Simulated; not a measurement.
# Ba2F2Zn2Sb2, PBE: a self-consistent calculation at fixed positions

Program: an electronic-structure code (development build), plane waves with its own PAW datasets. The cell is disordered. It was generated, and needn't be a real material.

## Input

Lengths are in Å, energies in eV and positions fractional. Keys for the starting density, mixing and convergence are left out.

```yaml
crystal:
  lattice:
    - [5.543415, 1.042018, -0.507438]
    - [0.981853, 5.163376, -1.575586]
    - [1.615734, -0.321349, 7.081381]
  atoms:
    - { symbol: Ba, position: [0.63777, 0.839681, 0.371036] }
    - { symbol: Ba, position: [0.752779, 0.313476, 0.791731] }
    - { symbol: F, position: [0.538422, 0.35452, 0.233359] }
    - { symbol: F, position: [0.278474, 0.697804, 0.219006] }
    - { symbol: Zn, position: [0.472569, 0.901843, 0.799606] }
    - { symbol: Zn, position: [0.127529, 0.520749, 0.574719] }
    - { symbol: Sb, position: [0.171527, 0.358186, 0.063988] }
    - { symbol: Sb, position: [0.941018, 0.83017, 0.966079] }
kpoints:
  mp_grid: { grid: [4, 4, 3], shift: [0.0, 0.5, 0.5] }
magnetization:
  spin_polarized: false
scf:
  occupations: { method: fermi_dirac }
  lower_state_search: "off"
hamiltonian:
  pseudopotentials: { kind: paw }
  xc: pbe
basis:
  ecutwfc: 420
```

## Result

- Free energy: -33122.3563 eV per cell, -4140.2945 eV per atom (its zero depends on the PAW datasets)
- Energy extrapolated to zero smearing: -33122.2970 eV per cell
- Valence electrons: 88
- k-points at the start of the run: 24
- Spin: not polarised

Electrons near each atom are the smooth valence density's integral over a sphere (radii in Å: Ba 1.40, F 0.96, Zn 1.40, Sb 1.40). The spheres may overlap, only waves up to 11 Å⁻¹ are summed, and the values aren't ionic charges.

| Atom | Electrons |
|---|---|
| Ba 1 | 7.42 |
| Ba 2 | 7.47 |
| F 3 | 6.66 |
| F 4 | 6.69 |
| Zn 5 | 11.31 |
| Zn 6 | 11.03 |
| Sb 7 | 13.18 |
| Sb 8 | 13.20 |

Long-wave Fourier components of the smooth valence density, as its integral over the cell times exp(-iG·r), in electrons:

| h k l | d, Å | Re | Im |
|---|---|---|---|
| 0 0 1 | 6.745 | 17.4 | 1.68 |
| 1 0 0 | 5.078 | 2.49 | -8.84 |
| 0 1 -1 | 4.766 | 8.70 | -10.8 |
| 0 1 0 | 4.756 | -8.63 | 8.97 |
| 1 0 1 | 4.671 | 1.29 | 2.07 |
| 1 1 0 | 4.590 | -12.4 | 16.2 |
| 1 1 -1 | 4.009 | -6.48 | 11.2 |
| 1 0 -1 | 3.635 | 12.6 | -4.61 |
| 1 1 1 | 3.611 | 8.28 | -4.07 |
| 0 1 -2 | 3.375 | 6.67 | -19.0 |
| 0 0 2 | 3.372 | -1.58 | -2.06 |
| 0 1 1 | 3.364 | 3.30 | 7.54 |
| 1 0 2 | 3.213 | 9.95 | -15.2 |
| 1 -1 1 | 3.110 | 11.3 | -16.2 |

This state isn't known to be the ground state.
